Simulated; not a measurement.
# RuNaPt2, PBE: a self-consistent calculation at fixed positions

Program: an electronic-structure code (development build), plane waves with its own PAW datasets. The cell is a known structure type with other elements put in, then strained and with its atoms displaced. It was generated, and needn't be a real material.

## Input

Lengths are in Å, energies in eV and positions fractional. Keys for the starting density, mixing and convergence are left out.

```yaml
crystal:
  lattice:
    - [1.673042, 2.890951, 0.026346]
    - [-1.640271, 2.87203, 0.000514]
    - [0.036126, -1.892744, 5.919489]
  atoms:
    - { symbol: Ru, position: [0.479698, 0.554754, 0.49161] }
    - { symbol: Na, position: [0.072052, 0.000354, 0.062566] }
    - { symbol: Pt, position: [0.176697, 0.282868, 0.676972] }
    - { symbol: Pt, position: [0.76512, 0.763135, 0.294883] }
kpoints:
  mp_grid: { grid: [6, 6, 3], shift: [0.0, 0.5, 0.5] }
magnetization:
  spin_polarized: false
scf:
  occupations: { method: fermi_dirac }
  lower_state_search: "off"
hamiltonian:
  pseudopotentials: { kind: paw }
  xc: pbe
basis:
  ecutwfc: 420
```

## Result

- Free energy: -32401.8215 eV per cell, -8100.4554 eV per atom (its zero depends on the PAW datasets)
- Energy extrapolated to zero smearing: -32401.7761 eV per cell
- Valence electrons: 61
- k-points at the start of the run: 54
- Spin: not polarised

Electrons near each atom are the smooth valence density's integral over a sphere (radii in Å: Ru 1.40, Na 1.40, Pt 1.40). The spheres may overlap, only waves up to 11 Å⁻¹ are summed, and the values aren't ionic charges.

| Atom | Electrons |
|---|---|
| Ru 1 | 17.23 |
| Na 2 | 9.15 |
| Pt 3 | 17.88 |
| Pt 4 | 18.01 |

Long-wave Fourier components of the smooth valence density, as its integral over the cell times exp(-iG·r), in electrons:

| h k l | d, Å | Re | Im |
|---|---|---|---|
| 0 0 1 | 5.928 | -17.6 | -4.86 |
| 0 0 2 | 2.964 | -1.40 | -6.45 |
| 1 0 0 | 2.857 | 2.24 | -2.95 |
| 1 1 -1 | 2.840 | 0.75 | 1.82 |
| 0 1 0 | 2.818 | -3.40 | 3.27 |
| 1 1 0 | 2.748 | -5.08 | -5.49 |
| 1 0 -1 | 2.731 | -4.51 | -1.57 |
| 0 1 -1 | 2.728 | -3.48 | 3.17 |
| 1 0 1 | 2.441 | 24.9 | 0.61 |
| 1 1 -2 | 2.408 | 27.4 | -2.52 |
| 0 1 1 | 2.394 | 28.8 | -5.36 |
| 1 1 1 | 2.249 | 5.52 | -2.02 |
| 0 1 -2 | 2.238 | 8.41 | 3.50 |
| 1 0 -2 | 2.221 | 5.43 | 1.73 |

This state isn't known to be the ground state.
